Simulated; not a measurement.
# Cu2O2Cl2, a composed functional: a self-consistent calculation at fixed positions

Program: an electronic-structure code (development build), plane waves with its own PAW datasets. The cell is a known structure type with other elements put in, at an estimated volume. It was generated, and needn't be a real material.

## Input

Lengths are in Å, energies in eV and positions fractional. Keys for the starting density, mixing and convergence are left out.

```yaml
crystal:
  lattice:
    - [3.659934, 0.0, 0.0]
    - [0.0, 3.37, 0.0]
    - [0.0, 0.0, 8.242824]
  atoms:
    - { symbol: Cu, position: [0.25, 0.75, 0.1108], spin: 1.0 }
    - { symbol: Cu, position: [0.75, 0.25, 0.8892], spin: 1.0 }
    - { symbol: O, position: [0.25, 0.25, 0.945] }
    - { symbol: O, position: [0.75, 0.75, 0.055] }
    - { symbol: Cl, position: [0.25, 0.25, 0.328] }
    - { symbol: Cl, position: [0.75, 0.75, 0.672] }
kpoints:
  mp_grid: { grid: [5, 5, 3], shift: [0, 0, 0] }
magnetization:
  spin_polarized: true
scf:
  occupations: { method: gaussian, width: 0.1611 }
hamiltonian:
  pseudopotentials: { kind: paw }
  xc: { exchange: pbesol, correlation: pbesol, exx: { coeff: 0.264 } }
basis:
  ecutwfc: 420
```

## Result

- Free energy: -16453.6360 eV per cell, -2742.2727 eV per atom (its zero depends on the PAW datasets)
- Energy extrapolated to zero smearing: -16453.6360 eV per cell
- Valence electrons: 64
- k-points at the start of the run: 18
- Spin: collinear
- Total spin moment of the cell: about 4.0 μB

Electrons near each atom are the smooth valence density's integral over a sphere (radii in Å: Cu 1.40, O 0.95, Cl 1.28). The spheres may overlap, only waves up to 11 Å⁻¹ are summed, and the values aren't ionic charges. The spin moments are the program's own, from other spheres that don't overlap.

| Atom | Electrons | Spin moment, μB |
|---|---|---|
| Cu 1 | 18.87 | 0.97 |
| Cu 2 | 18.87 | 0.97 |
| O 3 | 5.62 | 0.62 |
| O 4 | 5.62 | 0.62 |
| Cl 5 | 6.10 | 0.35 |
| Cl 6 | 6.10 | 0.35 |

Long-wave Fourier components of the smooth valence density, as its integral over the cell times exp(-iG·r), in electrons:

| h k l | d, Å | Re | Im |
|---|---|---|---|
| 0 0 1 | 8.243 | 32.6 | 0.00 |
| 0 0 2 | 4.121 | 8.15 | 0.00 |
| 1 0 1 | 3.345 | -23.0 | 0.00 |
| 1 0 -1 | 3.345 | 23.0 | 0.00 |
| 0 1 1 | 3.119 | 15.2 | 0.00 |
| 0 1 -1 | 3.119 | -15.2 | 0.00 |
| 0 0 3 | 2.748 | -3.31 | 0.00 |
| 1 0 2 | 2.737 | -16.9 | 0.00 |
| 1 0 -2 | 2.737 | 16.9 | 0.00 |
| 0 1 2 | 2.609 | 36.0 | 0.00 |
| 0 1 -2 | 2.609 | -36.0 | 0.00 |
| 1 1 0 | 2.479 | 13.5 | 0.00 |
| 1 -1 0 | 2.479 | -13.5 | 0.00 |
| 1 1 1 | 2.374 | 14.7 | 0.00 |

This state isn't known to be the ground state.
